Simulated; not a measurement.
# O4Ca, r2SCAN: a self-consistent calculation at fixed positions

Program: an electronic-structure code (development build), plane waves with its own PAW datasets. The system is an isolated atom, molecule or cluster in a periodic box.

## Input

Lengths are in Å, energies in eV and positions fractional. Keys for the starting density, mixing and convergence are left out.

```yaml
crystal:
  lattice:
    - [15.167988, 0.0, 0.0]
    - [0.0, 14.823201, 0.0]
    - [0.0, 0.0, 13.59688]
  atoms:
    - { symbol: O, position: [0.376353535, 0.400221324, 0.580159132] }
    - { symbol: Ca, position: [0.50143253, 0.475991358, 0.527610126] }
    - { symbol: O, position: [0.433204461, 0.614892486, 0.561632199] }
    - { symbol: O, position: [0.569678157, 0.576966192, 0.419840868] }
    - { symbol: O, position: [0.623646465, 0.385107514, 0.52819503] }
kpoints:
  mp_grid: { grid: [1, 1, 1], shift: [0.0, 0.0, 0.0] }
magnetization:
  spin_polarized: false
scf:
  occupations: { method: methfessel_paxton, width: 0.0983 }
  lower_state_search: "off"
hamiltonian:
  pseudopotentials: { kind: paw }
  xc: r2scan
basis:
  ecutwfc: 500
```

## Result

- Free energy: -4076.1669 eV per cell, -815.2334 eV per atom (its zero depends on the PAW datasets)
- Energy extrapolated to zero smearing: -4076.1513 eV per cell
- Valence electrons: 34
- k-points at the start of the run: 1
- Spin: not polarised

Electrons near each atom are the smooth valence density's integral over a sphere (radii in Å: O 0.95, Ca 1.40). The spheres may overlap, only waves up to 11 Å⁻¹ are summed, and the values aren't ionic charges.

| Atom | Electrons |
|---|---|
| O 1 | 5.21 |
| Ca 2 | 8.48 |
| O 3 | 5.17 |
| O 4 | 5.17 |
| O 5 | 5.21 |

Long-wave Fourier components of the smooth valence density, as its integral over the cell times exp(-iG·r), in electrons:

| h k l | d, Å | Re | Im |
|---|---|---|---|
| 1 0 0 | 15.168 | -28.7 | 0.18 |
| 0 1 0 | 14.823 | -28.3 | -2.10 |
| 0 0 1 | 13.597 | -31.1 | 4.92 |
| 1 1 0 | 10.601 | 25.0 | 0.25 |
| 1 -1 0 | 10.601 | 23.5 | -0.73 |
| 1 0 1 | 10.124 | 29.8 | -4.28 |
| 1 0 -1 | 10.124 | 22.9 | 3.25 |
| 0 1 1 | 10.020 | 28.5 | -1.59 |
| 0 1 -1 | 10.020 | 23.5 | 5.93 |
| 1 1 1 | 8.361 | -27.9 | 3.14 |
| 1 1 -1 | 8.361 | -18.7 | -3.55 |
| 1 -1 1 | 8.361 | -22.3 | 3.59 |
| 1 -1 -1 | 8.361 | -20.2 | -1.29 |
| 2 0 0 | 7.584 | 16.1 | -0.29 |

This state isn't known to be the ground state.
